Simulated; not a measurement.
# Mn3Tl3As3, a composed functional: a self-consistent calculation at fixed positions

Program: an electronic-structure code (development build), plane waves with its own PAW datasets. The cell is a known structure type with other elements put in, at an estimated volume. It was generated, and needn't be a real material.

## Input

Lengths are in Å, energies in eV and positions fractional. Keys for the starting density, mixing and convergence are left out.

```yaml
crystal:
  lattice:
    - [7.119114, 0.0, 0.0]
    - [-3.559557, 6.165337, 0.0]
    - [0.0, 0.0, 4.079048]
  atoms:
    - { symbol: Mn, position: [0.58, 0.0, 0.5] }
    - { symbol: Mn, position: [0.42, 0.42, 0.5] }
    - { symbol: Mn, position: [0.0, 0.58, 0.5] }
    - { symbol: Tl, position: [0.255, 0.0, 0.0] }
    - { symbol: Tl, position: [0.745, 0.745, 0.0] }
    - { symbol: Tl, position: [0.0, 0.255, 0.0] }
    - { symbol: As, position: [0.0, 0.0, 0.5] }
    - { symbol: As, position: [0.3333, 0.6667, 0.0] }
    - { symbol: As, position: [0.6667, 0.3333, 0.0] }
kpoints:
  mp_grid: { grid: [3, 3, 5], shift: [0.0, 0.0, 0.0] }
magnetization:
  spin_polarized: false
scf:
  occupations: { method: fermi_dirac }
  lower_state_search: "off"
hamiltonian:
  pseudopotentials: { kind: paw }
  xc: { exchange: slater, correlation: lda }
basis:
  ecutwfc: 420
```

## Result

- Free energy: -59272.9388 eV per cell, -6585.8821 eV per atom (its zero depends on the PAW datasets)
- Energy extrapolated to zero smearing: -59272.5732 eV per cell
- Valence electrons: 129
- k-points at the start of the run: 12
- Spin: not polarised

Electrons near each atom are the smooth valence density's integral over a sphere (radii in Å: Mn 1.40, Tl 1.40, As 1.40). The spheres may overlap, only waves up to 11 Å⁻¹ are summed, and the values aren't ionic charges.

| Atom | Electrons |
|---|---|
| Mn 1 | 13.98 |
| Mn 2 | 13.98 |
| Mn 3 | 13.98 |
| Tl 4 | 11.50 |
| Tl 5 | 11.49 |
| Tl 6 | 11.50 |
| As 7 | 14.13 |
| As 8 | 13.99 |
| As 9 | 13.99 |

Long-wave Fourier components of the smooth valence density, as its integral over the cell times exp(-iG·r), in electrons:

| h k l | d, Å | Re | Im |
|---|---|---|---|
| 1 0 0 | 6.165 | 0.04 | 0.00 |
| 0 1 0 | 6.165 | 0.04 | 0.00 |
| 1 -1 0 | 6.165 | 0.03 | 0.00 |
| 0 0 1 | 4.079 | 2.47 | 0.00 |
| 1 1 0 | 3.560 | 10.8 | 3.86 |
| 2 -1 0 | 3.560 | 10.8 | -3.86 |
| 1 -2 0 | 3.560 | 10.8 | 3.86 |
| 0 1 1 | 3.402 | -5.94 | 0.00 |
| 0 1 -1 | 3.402 | -5.94 | 0.00 |
| 1 0 1 | 3.402 | -5.94 | 0.00 |
| 1 0 -1 | 3.402 | -5.94 | 0.00 |
| 1 -1 1 | 3.402 | -5.95 | 0.00 |
| 1 -1 -1 | 3.402 | -5.95 | 0.00 |
| 2 0 0 | 3.083 | 14.8 | 0.00 |

This state isn't known to be the ground state.
